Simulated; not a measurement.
# Ba7O8, r2SCAN: a self-consistent calculation at fixed positions

Program: an electronic-structure code (development build), plane waves with its own PAW datasets. The cell is a crystal's, with a point defect. It was generated, and needn't be a real material.

## Input

Lengths are in Å, energies in eV and positions fractional. Keys for the starting density, mixing and convergence are left out.

```yaml
crystal:
  lattice:
    - [0.0, 5.50206591, 5.50206591]
    - [5.50206591, 0.0, 5.50206591]
    - [5.50206591, 5.50206591, 0.0]
  atoms:
    - { symbol: Ba, position: [0.0, 0.0, 0.5] }
    - { symbol: Ba, position: [0.0, 0.5, 0.0] }
    - { symbol: Ba, position: [0.0, 0.5, 0.5] }
    - { symbol: Ba, position: [0.5, 0.0, 0.0] }
    - { symbol: Ba, position: [0.5, 0.0, 0.5] }
    - { symbol: Ba, position: [0.5, 0.5, 0.0] }
    - { symbol: Ba, position: [0.5, 0.5, 0.5] }
    - { symbol: O, position: [0.25, 0.25, 0.25] }
    - { symbol: O, position: [0.25463641, 0.25463641, 0.74536359], spin: 0.3333 }
    - { symbol: O, position: [0.25463641, 0.74536359, 0.25463641], spin: 0.3333 }
    - { symbol: O, position: [0.25463641, 0.74536359, 0.74536359], spin: 0.3333 }
    - { symbol: O, position: [0.74536359, 0.25463641, 0.25463641], spin: 0.3333 }
    - { symbol: O, position: [0.74536359, 0.25463641, 0.74536359], spin: 0.3333 }
    - { symbol: O, position: [0.74536359, 0.74536359, 0.25463641], spin: 0.3333 }
    - { symbol: O, position: [0.75, 0.75, 0.75] }
kpoints:
  mp_grid: { grid: [3, 3, 3], shift: [0.0, 0.0, 0.0] }
magnetization:
  spin_polarized: true
scf:
  occupations: { method: gaussian, width: 0.0102 }
hamiltonian:
  pseudopotentials: { kind: paw }
  xc: r2scan
basis:
  ecutwfc: 500
```

## Result

- Free energy: -46315.4336 eV per cell, -3087.6956 eV per atom (its zero depends on the PAW datasets)
- Energy extrapolated to zero smearing: -46315.4332 eV per cell
- Valence electrons: 118
- k-points at the start of the run: 4
- Spin: collinear
- Total spin moment of the cell: about 2.0 μB

Electrons near each atom are the smooth valence density's integral over a sphere (radii in Å: Ba 1.40, O 0.95). The spheres may overlap, only waves up to 11 Å⁻¹ are summed, and the values aren't ionic charges. The spin moments are the program's own, from other spheres that don't overlap.

| Atom | Electrons | Spin moment, μB |
|---|---|---|
| Ba 1 | 7.40 | 0.00 |
| Ba 2 | 7.40 | 0.00 |
| Ba 3 | 7.40 | 0.00 |
| Ba 4 | 7.40 | 0.00 |
| Ba 5 | 7.40 | 0.00 |
| Ba 6 | 7.40 | 0.00 |
| Ba 7 | 7.43 | 0.05 |
| O 8 | 5.62 | 0.04 |
| O 9 | 5.55 | 0.33 |
| O 10 | 5.55 | 0.33 |
| O 11 | 5.55 | 0.33 |
| O 12 | 5.55 | 0.33 |
| O 13 | 5.55 | 0.33 |
| O 14 | 5.55 | 0.33 |
| O 15 | 5.62 | 0.04 |

Long-wave Fourier components of the smooth valence density, as its integral over the cell times exp(-iG·r), in electrons:

| h k l | d, Å | Re | Im |
|---|---|---|---|
| 0 1 0 | 6.353 | -8.46 | 0.00 |
| 1 0 0 | 6.353 | -8.46 | 0.00 |
| 0 0 1 | 6.353 | -8.46 | 0.00 |
| 1 1 1 | 6.353 | -8.46 | 0.00 |
| 0 1 1 | 5.502 | -6.92 | 0.00 |
| 1 0 1 | 5.502 | -6.92 | 0.00 |
| 1 1 0 | 5.502 | -6.92 | 0.00 |
| 0 1 -1 | 3.890 | -4.90 | 0.00 |
| 1 0 -1 | 3.890 | -4.90 | 0.00 |
| 1 1 2 | 3.890 | -4.90 | 0.00 |
| 1 2 1 | 3.890 | -4.90 | 0.00 |
| 1 -1 0 | 3.890 | -4.90 | 0.00 |
| 2 1 1 | 3.890 | -4.90 | 0.00 |
| 0 2 1 | 3.318 | -3.73 | 0.00 |

This state isn't known to be the ground state.
